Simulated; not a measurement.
# Si2UOs2, r2SCAN: a self-consistent calculation at fixed positions

Program: an electronic-structure code (development build), plane waves with its own PAW datasets. The cell matches entry 1537976 of the Crystallography Open Database, at 1.003 times its volume per atom.

## Input

Lengths are in Å, energies in eV and positions fractional. Keys for the starting density, mixing and convergence are left out.

```yaml
crystal:
  lattice:
    - [0.0, 4.12596, 0.0]
    - [4.12596, 0.0, 0.0]
    - [2.06298, 2.06298, -4.829537]
  atoms:
    - { symbol: Si, position: [0.375, 0.375, 0.25] }
    - { symbol: Si, position: [0.625, 0.625, 0.75] }
    - { symbol: U, position: [0.0, 0.0, 0.0] }
    - { symbol: Os, position: [0.75, 0.25, 0.5] }
    - { symbol: Os, position: [0.25, 0.75, 0.5] }
kpoints:
  mp_grid: { grid: [5, 5, 4], shift: [0.0, 0.0, 0.0] }
magnetization:
  spin_polarized: false
scf:
  occupations: { method: cold, width: 0.0139 }
  lower_state_search: standard
hamiltonian:
  pseudopotentials: { kind: paw }
  xc: r2scan
basis:
  ecutwfc: 500
```

## Result

- Free energy: -38175.3412 eV per cell, -7635.0682 eV per atom (its zero depends on the PAW datasets)
- Energy extrapolated to zero smearing: -38175.3413 eV per cell
- Valence electrons: 54
- k-points at the start of the run: 33
- Spin: not polarised

Electrons near each atom are the smooth valence density's integral over a sphere (radii in Å: Si 1.40, U 1.40, Os 1.40). The spheres may overlap, only waves up to 11 Å⁻¹ are summed, and the values aren't ionic charges.

| Atom | Electrons |
|---|---|
| Si 1 | 4.21 |
| Si 2 | 4.21 |
| U 3 | 10.78 |
| Os 4 | 15.23 |
| Os 5 | 15.23 |

Long-wave Fourier components of the smooth valence density, as the integral over the cell of the density times exp(-iG·r), in electrons:

| h k l | d, Å | Re | Im |
|---|---|---|---|
| 0 0 1 | 4.830 | -16.1 | 0.00 |
| 0 1 0 | 3.794 | 4.94 | 0.00 |
| 0 1 1 | 3.794 | 4.94 | 0.00 |
| 1 0 0 | 3.794 | 4.94 | 0.00 |
| 1 0 1 | 3.794 | 4.94 | 0.00 |
| 1 1 1 | 2.917 | -10.7 | 0.00 |
| 1 -1 0 | 2.917 | -10.7 | 0.00 |
| 0 1 2 | 2.538 | 4.72 | 0.00 |
| 0 1 -1 | 2.538 | 4.72 | 0.00 |
| 1 0 2 | 2.538 | 4.72 | 0.00 |
| 1 0 -1 | 2.538 | 4.72 | 0.00 |
| 1 1 0 | 2.497 | 18.3 | 0.00 |
| 1 1 2 | 2.497 | 18.3 | 0.00 |
| 1 -1 1 | 2.497 | 18.3 | 0.00 |

This state isn't known to be the ground state.
